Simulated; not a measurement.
# Mn4Fe8Si4, r2SCAN: a self-consistent calculation at fixed positions

Program: an electronic-structure code (development build), plane waves with its own PAW datasets. The cell is a slab in vacuum. It was generated, and needn't be a real material.

## Input

Lengths are in Å, energies in eV and positions fractional. Keys for the starting density, mixing and convergence are left out.

```yaml
crystal:
  lattice:
    - [3.782357, 0.0, 0.0]
    - [2.087459, -3.692598, 0.0]
    - [0.0, 0.0, 28.8021427]
  atoms:
    - { symbol: Mn, position: [0.028175, 0.094471, 0.29511693] }
    - { symbol: Mn, position: [0.422995, 0.264605, 0.39976847] }
    - { symbol: Mn, position: [0.741854, 0.554645, 0.51400405] }
    - { symbol: Mn, position: [0.081666, 0.852785, 0.62272778] }
    - { symbol: Fe, position: [0.364862, 0.357277, 0.31656321] }
    - { symbol: Fe, position: [0.699047, 0.586367, 0.4258693] }
    - { symbol: Fe, position: [0.066085, 0.903309, 0.54250504] }
    - { symbol: Fe, position: [0.423114, 0.150502, 0.65830657] }
    - { symbol: Fe, position: [0.032093, 0.999918, 0.37470753] }
    - { symbol: Fe, position: [0.400814, 0.228795, 0.48471721] }
    - { symbol: Fe, position: [0.739803, 0.508614, 0.60207891] }
    - { symbol: Fe, position: [0.054587, 0.790502, 0.70488307] }
    - { symbol: Si, position: [0.70137, 0.655429, 0.34394494] }
    - { symbol: Si, position: [0.057049, 0.95704, 0.46237538] }
    - { symbol: Si, position: [0.420527, 0.199961, 0.57282526] }
    - { symbol: Si, position: [0.784084, 0.457038, 0.68426595] }
kpoints:
  mp_grid: { grid: [6, 5, 1], shift: [0.0, 0.0, 0.0] }
magnetization:
  spin_polarized: false
scf:
  occupations: { method: fermi_dirac }
  lower_state_search: "off"
hamiltonian:
  pseudopotentials: { kind: paw }
  xc: r2scan
efield:
  axis: 3
  dipole_correction: true
  amplitude: 0.163
basis:
  ecutwfc: 500
```

## Result

- Free energy: -54047.7097 eV per cell, -3377.9819 eV per atom (its zero depends on the PAW datasets)
- Energy extrapolated to zero smearing: -54047.2081 eV per cell
- Valence electrons: 204
- k-points at the start of the run: 16
- Spin: not polarised

Electrons near each atom are the smooth valence density's integral over a sphere (radii in Å: Mn 1.40, Fe 1.40, Si 1.40). The spheres may overlap, only waves up to 11 Å⁻¹ are summed, and the values aren't ionic charges.

| Atom | Electrons |
|---|---|
| Mn 1 | 14.70 |
| Mn 2 | 15.19 |
| Mn 3 | 14.92 |
| Mn 4 | 15.09 |
| Fe 5 | 16.27 |
| Fe 6 | 16.20 |
| Fe 7 | 16.32 |
| Fe 8 | 16.14 |
| Fe 9 | 16.40 |
| Fe 10 | 16.31 |
| Fe 11 | 16.29 |
| Fe 12 | 15.75 |
| Si 13 | 3.83 |
| Si 14 | 3.96 |
| Si 15 | 3.85 |
| Si 16 | 3.85 |

Long-wave Fourier components of the smooth valence density, as its integral over the cell times exp(-iG·r), in electrons:

| h k l | d, Å | Re | Im |
|---|---|---|---|
| 0 0 1 | 28.802 | -142 | -2.41 |
| 0 0 2 | 14.401 | 21.3 | 1.17 |
| 0 0 3 | 9.601 | 44.2 | 1.68 |
| 0 0 4 | 7.200 | -23.8 | -1.25 |
| 0 0 5 | 5.760 | -16.4 | -2.44 |
| 0 0 6 | 4.800 | 17.8 | 2.66 |
| 0 0 7 | 4.115 | 2.86 | 6.11 |
| 0 1 0 | 3.693 | 7.95 | -11.3 |
| 0 1 1 | 3.663 | -29.5 | 8.38 |
| 0 1 -1 | 3.663 | 30.7 | 4.42 |
| 0 0 8 | 3.600 | 0.50 | -19.5 |
| 0 1 2 | 3.577 | 11.8 | 0.28 |
| 0 1 -2 | 3.577 | -42.5 | 7.24 |
| 0 1 3 | 3.446 | 15.0 | -6.06 |

This state isn't known to be the ground state.
